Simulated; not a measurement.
# P2Tl4Be, r2SCAN: a self-consistent calculation at fixed positions

Program: an electronic-structure code (development build), plane waves with its own PAW datasets. The cell is a known structure type with other elements put in, at an estimated volume. It was generated, and needn't be a real material.

## Input

Lengths are in Å, energies in eV and positions fractional. Keys for the starting density, mixing and convergence are left out.

```yaml
crystal:
  lattice:
    - [5.252039, 0.0, 0.0]
    - [-2.62602, 4.548399, 0.0]
    - [0.0, -3.032263, 7.87367]
  atoms:
    - { symbol: P, position: [0.07885, 0.1577, 0.23655] }
    - { symbol: P, position: [0.92115, 0.8423, 0.76345] }
    - { symbol: Tl, position: [0.37662, 0.75324, 0.12986] }
    - { symbol: Tl, position: [0.62338, 0.24676, 0.87014] }
    - { symbol: Tl, position: [0.20862, 0.41724, 0.62586] }
    - { symbol: Tl, position: [0.79138, 0.58276, 0.37414] }
    - { symbol: Be, position: [0.0, 0.0, 0.0] }
kpoints:
  mp_grid: { grid: [4, 4, 3], shift: [0.0, 0.0, 0.5] }
magnetization:
  spin_polarized: false
scf:
  occupations: { method: fermi_dirac, width: 0.0133 }
  lower_state_search: "off"
hamiltonian:
  pseudopotentials: { kind: paw }
  xc: r2scan
basis:
  ecutwfc: 500
```

## Result

- Free energy: -47444.7420 eV per cell, -6777.8203 eV per atom (its zero depends on the PAW datasets)
- Energy extrapolated to zero smearing: -47444.7418 eV per cell
- Valence electrons: 64
- k-points at the start of the run: 17
- Spin: not polarised

Electrons near each atom are the smooth valence density's integral over a sphere (radii in Å: P 1.39, Tl 1.40, Be 1.31). The spheres may overlap, only waves up to 11 Å⁻¹ are summed, and the values aren't ionic charges.

| Atom | Electrons |
|---|---|
| P 1 | 4.49 |
| P 2 | 4.49 |
| Tl 3 | 11.21 |
| Tl 4 | 11.21 |
| Tl 5 | 11.21 |
| Tl 6 | 11.21 |
| Be 7 | 2.55 |

Long-wave Fourier components of the smooth valence density, as its integral over the cell times exp(-iG·r), in electrons:

| h k l | d, Å | Re | Im |
|---|---|---|---|
| 0 0 1 | 7.874 | 2.03 | 0.00 |
| 0 1 -1 | 4.466 | -1.74 | 0.00 |
| 1 0 0 | 4.466 | -1.74 | 0.00 |
| 1 -1 0 | 4.466 | -1.74 | 0.00 |
| 0 1 0 | 4.245 | -11.1 | 0.00 |
| 1 -1 1 | 4.245 | -11.1 | 0.00 |
| 1 0 -1 | 4.245 | -11.1 | 0.00 |
| 0 0 2 | 3.937 | -5.94 | 0.00 |
| 1 0 1 | 3.603 | -9.26 | 0.00 |
| 1 -1 -1 | 3.603 | -9.26 | 0.00 |
| 0 1 -2 | 3.603 | -9.26 | 0.00 |
| 0 1 1 | 3.277 | 23.1 | 0.00 |
| 1 0 -2 | 3.277 | 23.1 | 0.00 |
| 1 -1 2 | 3.277 | 23.1 | 0.00 |

This state isn't known to be the ground state.
